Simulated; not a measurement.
# Si4Ta4Rh4, RPBE: a self-consistent calculation at fixed positions

Program: an electronic-structure code (development build), plane waves with its own PAW datasets. The cell is strained, with displaced atoms. It was generated, and needn't be a real material.

## Input

Lengths are in Å, energies in eV and positions fractional. Keys for the starting density, mixing and convergence are left out.

```yaml
crystal:
  lattice:
    - [6.500959, 0.112867, 0.053644]
    - [0.066433, 3.738429, -0.019629]
    - [0.061498, -0.038231, 7.537457]
  atoms:
    - { symbol: Si, position: [0.792047, 0.323593, 0.634717] }
    - { symbol: Si, position: [0.755706, 0.73243, 0.13089] }
    - { symbol: Si, position: [0.286067, 0.269481, 0.835241] }
    - { symbol: Si, position: [0.22279, 0.824636, 0.374172] }
    - { symbol: Ta, position: [0.995768, 0.28369, 0.183622] }
    - { symbol: Ta, position: [0.478399, 0.77145, 0.674275] }
    - { symbol: Ta, position: [0.525829, 0.233224, 0.333692] }
    - { symbol: Ta, position: [0.979578, 0.757043, 0.823276] }
    - { symbol: Rh, position: [0.123245, 0.285642, 0.579825] }
    - { symbol: Rh, position: [0.335066, 0.730763, 0.050623] }
    - { symbol: Rh, position: [0.648481, 0.243183, 0.927191] }
    - { symbol: Rh, position: [0.886918, 0.759987, 0.439308] }
kpoints:
  mp_grid: { grid: [3, 5, 3], shift: [0.5, 0.0, 0.5] }
magnetization:
  spin_polarized: false
scf:
  occupations: { method: fermi_dirac }
  lower_state_search: "off"
hamiltonian:
  pseudopotentials: { kind: paw }
  xc: rpbe
basis:
  ecutwfc: 420
```

## Result

- Free energy: -67982.4786 eV per cell, -5665.2065 eV per atom (its zero depends on the PAW datasets)
- Energy extrapolated to zero smearing: -67982.3990 eV per cell
- Valence electrons: 136
- k-points at the start of the run: 23
- Spin: not polarised

Electrons near each atom are the smooth valence density's integral over a sphere (radii in Å: Si 1.40, Ta 1.40, Rh 1.40). The spheres may overlap, only waves up to 11 Å⁻¹ are summed, and the values aren't ionic charges.

| Atom | Electrons |
|---|---|
| Si 1 | 4.33 |
| Si 2 | 4.01 |
| Si 3 | 4.23 |
| Si 4 | 4.03 |
| Ta 5 | 11.25 |
| Ta 6 | 11.17 |
| Ta 7 | 10.97 |
| Ta 8 | 11.19 |
| Rh 9 | 16.96 |
| Rh 10 | 16.36 |
| Rh 11 | 16.53 |
| Rh 12 | 16.82 |

Long-wave Fourier components of the smooth valence density, as the integral over the cell of the density times exp(-iG·r), in electrons:

| h k l | d, Å | Re | Im |
|---|---|---|---|
| 0 0 1 | 7.536 | -1.15 | 4.35 |
| 1 0 0 | 6.497 | 6.53 | 0.41 |
| 1 0 1 | 4.962 | -15.2 | -1.72 |
| 1 0 -1 | 4.881 | -17.9 | 1.30 |
| 0 0 2 | 3.768 | 13.1 | 1.22 |
| 0 1 0 | 3.737 | -2.83 | 0.37 |
| 0 1 -1 | 3.362 | 2.32 | 0.52 |
| 0 1 1 | 3.333 | -4.06 | 0.64 |
| 1 1 0 | 3.290 | 0.94 | 4.61 |
| 1 0 2 | 3.284 | -21.9 | -4.92 |
| 2 0 0 | 3.249 | 15.8 | 1.85 |
| 1 0 -2 | 3.236 | 22.6 | 1.77 |
| 1 -1 0 | 3.191 | -8.50 | 0.56 |
| 1 1 -1 | 3.016 | 26.0 | 1.28 |

This state isn't known to be the ground state.
